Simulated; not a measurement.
# RbHgN3O6, r2SCAN with spin-orbit coupling: a self-consistent calculation at fixed positions

Program: an electronic-structure code (development build), plane waves with its own PAW datasets. The cell is strained, with displaced atoms. It was generated, and needn't be a real material.

## Input

Lengths are in Å, energies in eV and positions fractional. Keys for the starting density, mixing and convergence are left out.

```yaml
crystal:
  lattice:
    - [5.326686, 0.003262, -0.001887]
    - [0.003262, 5.332253, -0.029824]
    - [-0.001887, -0.029824, 5.297405]
  atoms:
    - { symbol: Rb, position: [0.982777, 0.001313, 0.989701] }
    - { symbol: Hg, position: [0.517861, 0.506482, 0.517174] }
    - { symbol: "N", position: [0.989647, 0.508217, 0.525031] }
    - { symbol: "N", position: [0.504602, 0.982508, 0.486644] }
    - { symbol: "N", position: [0.47651, 0.493244, 0.976566] }
    - { symbol: O, position: [0.002641, 0.224694, 0.501701] }
    - { symbol: O, position: [0.002336, 0.753758, 0.521253] }
    - { symbol: O, position: [0.535392, 0.992392, 0.257248] }
    - { symbol: O, position: [0.518187, 0.004765, 0.75839] }
    - { symbol: O, position: [0.252395, 0.489459, 0.976969] }
    - { symbol: O, position: [0.737689, 0.492462, 0.999581] }
kpoints:
  mp_grid: { grid: [4, 4, 4], shift: [0.5, 0.5, 0.0] }
magnetization:
  noncollinear: true
  spin_orbit: true
scf:
  occupations: { method: cold, width: 0.0152 }
hamiltonian:
  pseudopotentials: { kind: paw_fr }
  xc: r2scan
basis:
  ecutwfc: 500
```

## Result

- Free energy: -21618.9123 eV per cell, -1965.3557 eV per atom (its zero depends on the PAW datasets)
- Energy extrapolated to zero smearing: -21618.9122 eV per cell
- Valence electrons: 80
- k-points at the start of the run: 32
- Spin: spinor wavefunctions, with every site's spin moment under 0.01 μB

Electrons near each atom are the smooth valence density's integral over a sphere (radii in Å: Rb 1.40, Hg 1.40, N 1.02, O 0.95). The spheres may overlap, only waves up to 11 Å⁻¹ are summed, and the values aren't ionic charges.

| Atom | Electrons |
|---|---|
| Rb 1 | 7.49 |
| Hg 2 | 18.57 |
| N 3 | 5.14 |
| N 4 | 5.51 |
| N 5 | 5.73 |
| O 6 | 5.46 |
| O 7 | 5.74 |
| O 8 | 5.91 |
| O 9 | 5.55 |
| O 10 | 5.98 |
| O 11 | 5.59 |

Long-wave Fourier components of the smooth valence density, as its integral over the cell times exp(-iG·r), in electrons:

| h k l | d, Å | Re | Im |
|---|---|---|---|
| 0 1 0 | 5.332 | -13.4 | 0.62 |
| 1 0 0 | 5.327 | -14.5 | 4.08 |
| 0 0 1 | 5.297 | -14.5 | 4.87 |
| 0 1 -1 | 3.779 | 6.11 | 1.36 |
| 1 1 0 | 3.771 | 7.79 | -0.01 |
| 1 -1 0 | 3.766 | 8.14 | 1.62 |
| 1 0 -1 | 3.757 | 5.00 | -1.25 |
| 1 0 1 | 3.755 | 7.09 | -1.92 |
| 0 1 1 | 3.737 | 5.60 | -5.24 |
| 1 1 -1 | 3.084 | 1.33 | 1.67 |
| 1 -1 1 | 3.080 | 1.30 | 3.31 |
| 1 1 1 | 3.060 | -0.57 | 5.15 |
| 1 -1 -1 | 3.059 | -0.42 | -0.13 |
| 0 2 0 | 2.666 | 30.8 | -0.34 |

A later search on this cell and these settings reached a state 127 meV per atom lower, so the state above isn't the ground state.
